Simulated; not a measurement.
# Fe2B4, PBE: a self-consistent calculation at fixed positions

Program: an electronic-structure code (development build), plane waves with its own PAW datasets. The cell is a known structure type with other elements put in, then strained and with its atoms displaced. It was generated, and needn't be a real material.

## Input

Lengths are in Å, energies in eV and positions fractional. Keys for the starting density, mixing and convergence are left out.

```yaml
crystal:
  lattice:
    - [4.621161, -0.033872, -0.0919]
    - [-0.020768, 2.800888, -0.020307]
    - [-0.080363, -0.028961, 3.874638]
  atoms:
    - { symbol: Fe, position: [0.267363, 0.217007, 0.159785] }
    - { symbol: Fe, position: [0.762703, 0.70005, 0.888086] }
    - { symbol: B, position: [0.058989, 0.260968, 0.615599] }
    - { symbol: B, position: [0.44674, 0.247609, 0.631997] }
    - { symbol: B, position: [0.56172, 0.770019, 0.365374] }
    - { symbol: B, position: [0.964816, 0.759, 0.363428] }
kpoints:
  mp_grid: { grid: [4, 6, 5], shift: [0.5, 0.0, 0.5] }
magnetization:
  spin_polarized: false
scf:
  occupations: { method: fermi_dirac }
  lower_state_search: "off"
hamiltonian:
  pseudopotentials: { kind: paw }
  xc: pbe
basis:
  ecutwfc: 420
```

## Result

- Free energy: -9585.2890 eV per cell, -1597.5482 eV per atom (its zero depends on the PAW datasets)
- Energy extrapolated to zero smearing: -9585.2434 eV per cell
- Valence electrons: 44
- k-points at the start of the run: 60
- Spin: not polarised

Electrons near each atom are the smooth valence density's integral over a sphere (radii in Å: Fe 1.40, B 1.15). The spheres may overlap, only waves up to 11 Å⁻¹ are summed, and the values aren't ionic charges.

| Atom | Electrons |
|---|---|
| Fe 1 | 16.58 |
| Fe 2 | 16.30 |
| B 3 | 3.30 |
| B 4 | 3.26 |
| B 5 | 3.25 |
| B 6 | 3.34 |

Long-wave Fourier components of the smooth valence density, as its integral over the cell times exp(-iG·r), in electrons:

| h k l | d, Å | Re | Im |
|---|---|---|---|
| 1 0 0 | 4.618 | -0.32 | -0.17 |
| 0 0 1 | 3.872 | 11.6 | -2.76 |
| 1 0 -1 | 3.028 | 15.7 | 1.31 |
| 1 0 1 | 2.909 | -15.5 | 4.17 |
| 0 1 0 | 2.800 | -0.97 | -0.30 |
| 1 -1 0 | 2.411 | 19.5 | -6.86 |
| 1 1 0 | 2.378 | -20.5 | -3.09 |
| 2 0 0 | 2.309 | -16.1 | 3.32 |
| 0 1 -1 | 2.286 | 10.1 | 5.75 |
| 0 1 1 | 2.253 | -12.5 | -1.65 |
| 1 1 -1 | 2.058 | -10.9 | -3.78 |
| 1 -1 -1 | 2.054 | 10.0 | -2.19 |
| 1 -1 1 | 2.039 | 9.74 | -5.65 |
| 2 0 -1 | 2.020 | -12.5 | 0.68 |

This state isn't known to be the ground state.
